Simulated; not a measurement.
# Cs2Cd2Cl6Ir5Ce, PBE: a self-consistent calculation at fixed positions

Program: an electronic-structure code (development build), plane waves with its own PAW datasets. The cell is a stack of two films. It was generated, and needn't be a real material.

## Input

Lengths are in Å, energies in eV and positions fractional. Keys for the starting density, mixing and convergence are left out.

```yaml
crystal:
  lattice:
    - [4.74473, 0.110395, -0.045522]
    - [0.121449, 5.23932, -0.072446]
    - [-0.153195, -0.221614, 16.255419]
  atoms:
    - { symbol: Cs, position: [0.464712, 0.084444, 0.273276] }
    - { symbol: Cs, position: [0.491228, 0.141672, 0.601994] }
    - { symbol: Cd, position: [0.937618, 0.595282, 0.095914] }
    - { symbol: Cd, position: [0.956876, 0.587981, 0.431398] }
    - { symbol: Cl, position: [0.408542, 0.626796, 0.070846] }
    - { symbol: Cl, position: [0.441605, 0.654072, 0.428969] }
    - { symbol: Cl, position: [0.008504, 0.158471, 0.092004] }
    - { symbol: Cl, position: [0.977429, 0.1175, 0.443095] }
    - { symbol: Cl, position: [0.94598, 0.627437, 0.25891] }
    - { symbol: Cl, position: [0.95406, 0.68051, 0.599555] }
    - { symbol: Ir, position: [0.430812, 0.284648, 0.835075] }
    - { symbol: Ir, position: [0.396504, 0.812388, 0.756024] }
    - { symbol: Ce, position: [0.439572, 0.79362, 0.93226] }
    - { symbol: Ir, position: [0.948251, 0.277801, 0.926648] }
    - { symbol: Ir, position: [0.974335, 0.551189, 0.786003] }
    - { symbol: Ir, position: [0.962918, 0.065762, 0.807024] }
kpoints:
  mp_grid: { grid: [4, 4, 2], shift: [0.0, 0.0, 0.5] }
magnetization:
  spin_polarized: false
scf:
  occupations: { method: fermi_dirac }
  lower_state_search: "off"
hamiltonian:
  pseudopotentials: { kind: paw }
  xc: pbe
basis:
  ecutwfc: 420
```

## Result

- Free energy: -100586.7774 eV per cell, -6286.6736 eV per atom (its zero depends on the PAW datasets)
- Energy extrapolated to zero smearing: -100586.5592 eV per cell
- Valence electrons: 197
- k-points at the start of the run: 16
- Spin: not polarised

Electrons near each atom are the smooth valence density's integral over a sphere (radii in Å: Cs 1.40, Cd 1.40, Cl 1.28, Ir 1.40, Ce 1.40). The spheres may overlap, only waves up to 11 Å⁻¹ are summed, and the values aren't ionic charges.

| Atom | Electrons |
|---|---|
| Cs 1 | 6.69 |
| Cs 2 | 6.71 |
| Cd 3 | 18.93 |
| Cd 4 | 18.75 |
| Cl 5 | 6.46 |
| Cl 6 | 6.33 |
| Cl 7 | 6.29 |
| Cl 8 | 6.25 |
| Cl 9 | 6.23 |
| Cl 10 | 6.18 |
| Ir 11 | 15.92 |
| Ir 12 | 15.88 |
| Ce 13 | 9.37 |
| Ir 14 | 16.07 |
| Ir 15 | 15.86 |
| Ir 16 | 16.32 |

Long-wave Fourier components of the smooth valence density, as its integral over the cell times exp(-iG·r), in electrons:

| h k l | d, Å | Re | Im |
|---|---|---|---|
| 0 0 1 | 16.249 | 27.6 | 37.5 |
| 0 0 2 | 8.124 | -8.00 | 37.1 |
| 0 0 3 | 5.416 | -37.3 | -41.8 |
| 0 1 0 | 5.234 | -24.4 | 12.5 |
| 0 1 -1 | 5.021 | -14.4 | -29.0 |
| 0 1 1 | 4.943 | 10.3 | 1.34 |
| 1 0 0 | 4.740 | 40.8 | 1.06 |
| 1 0 -1 | 4.573 | -6.02 | 7.54 |
| 1 0 1 | 4.529 | 15.1 | -11.2 |
| 0 1 -2 | 4.455 | -33.7 | -2.60 |
| 0 1 2 | 4.347 | 1.73 | 2.08 |
| 1 0 -2 | 4.127 | 10.0 | 6.51 |
| 1 0 2 | 4.062 | 16.8 | 12.1 |
| 0 0 4 | 4.062 | -7.37 | -18.7 |

This state isn't known to be the ground state.
